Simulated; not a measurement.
# SbN2Th2, LDA: a self-consistent calculation at fixed positions

Program: an electronic-structure code (development build), plane waves with its own PAW datasets. The cell is a known structure type with other elements put in, then strained and with its atoms displaced. It was generated, and needn't be a real material.

## Input

Lengths are in Å, energies in eV and positions fractional. Keys for the starting density, mixing and convergence are left out.

```yaml
crystal:
  lattice:
    - [-0.057569, 3.905688, 0.135947]
    - [3.979016, -0.057569, 0.022882]
    - [1.922484, 1.69687, -6.710059]
  atoms:
    - { symbol: Sb, position: [0.977995, 0.009226, 0.019553] }
    - { symbol: "N", position: [0.226146, 0.809869, 0.510496] }
    - { symbol: "N", position: [0.75095, 0.24612, 0.510678] }
    - { symbol: Th, position: [0.319999, 0.329215, 0.321923] }
    - { symbol: Th, position: [0.618277, 0.679068, 0.698652] }
kpoints:
  mp_grid: { grid: [5, 5, 3], shift: [0.0, 0.5, 0.5] }
magnetization:
  spin_polarized: false
scf:
  occupations: { method: gaussian, width: 0.1659 }
  lower_state_search: "off"
hamiltonian:
  pseudopotentials: { kind: paw }
  xc: lda
basis:
  ecutwfc: 420
```

## Result

- Free energy: -32835.3994 eV per cell, -6567.0799 eV per atom (its zero depends on the PAW datasets)
- Energy extrapolated to zero smearing: -32835.3798 eV per cell
- Valence electrons: 49
- k-points at the start of the run: 38
- Spin: not polarised

Electrons near each atom are the smooth valence density's integral over a sphere (radii in Å: Sb 1.40, N 1.02, Th 1.40). The spheres may overlap, only waves up to 11 Å⁻¹ are summed, and the values aren't ionic charges.

| Atom | Electrons |
|---|---|
| Sb 1 | 13.18 |
| N 2 | 5.02 |
| N 3 | 4.95 |
| Th 4 | 8.81 |
| Th 5 | 8.74 |

Long-wave Fourier components of the smooth valence density, as its integral over the cell times exp(-iG·r), in electrons:

| h k l | d, Å | Re | Im |
|---|---|---|---|
| 0 0 1 | 6.777 | -3.38 | -0.56 |
| 0 1 0 | 3.830 | 7.08 | -0.79 |
| 1 0 0 | 3.816 | 4.51 | 0.18 |
| 0 1 1 | 3.803 | 1.42 | -0.84 |
| 1 0 1 | 3.680 | 4.11 | -0.57 |
| 0 0 2 | 3.389 | 10.3 | -2.50 |
| 1 0 -1 | 3.057 | 15.8 | 4.26 |
| 0 1 -1 | 3.005 | 15.3 | 1.02 |
| 0 1 2 | 2.966 | 16.9 | -4.16 |
| 1 0 2 | 2.856 | 15.8 | -0.49 |
| 1 -1 0 | 2.826 | 8.65 | 1.54 |
| 1 1 1 | 2.743 | 8.20 | 1.43 |
| 1 -1 -1 | 2.647 | 12.0 | 4.00 |
| 1 1 0 | 2.595 | 11.3 | -0.46 |

This state isn't known to be the ground state.
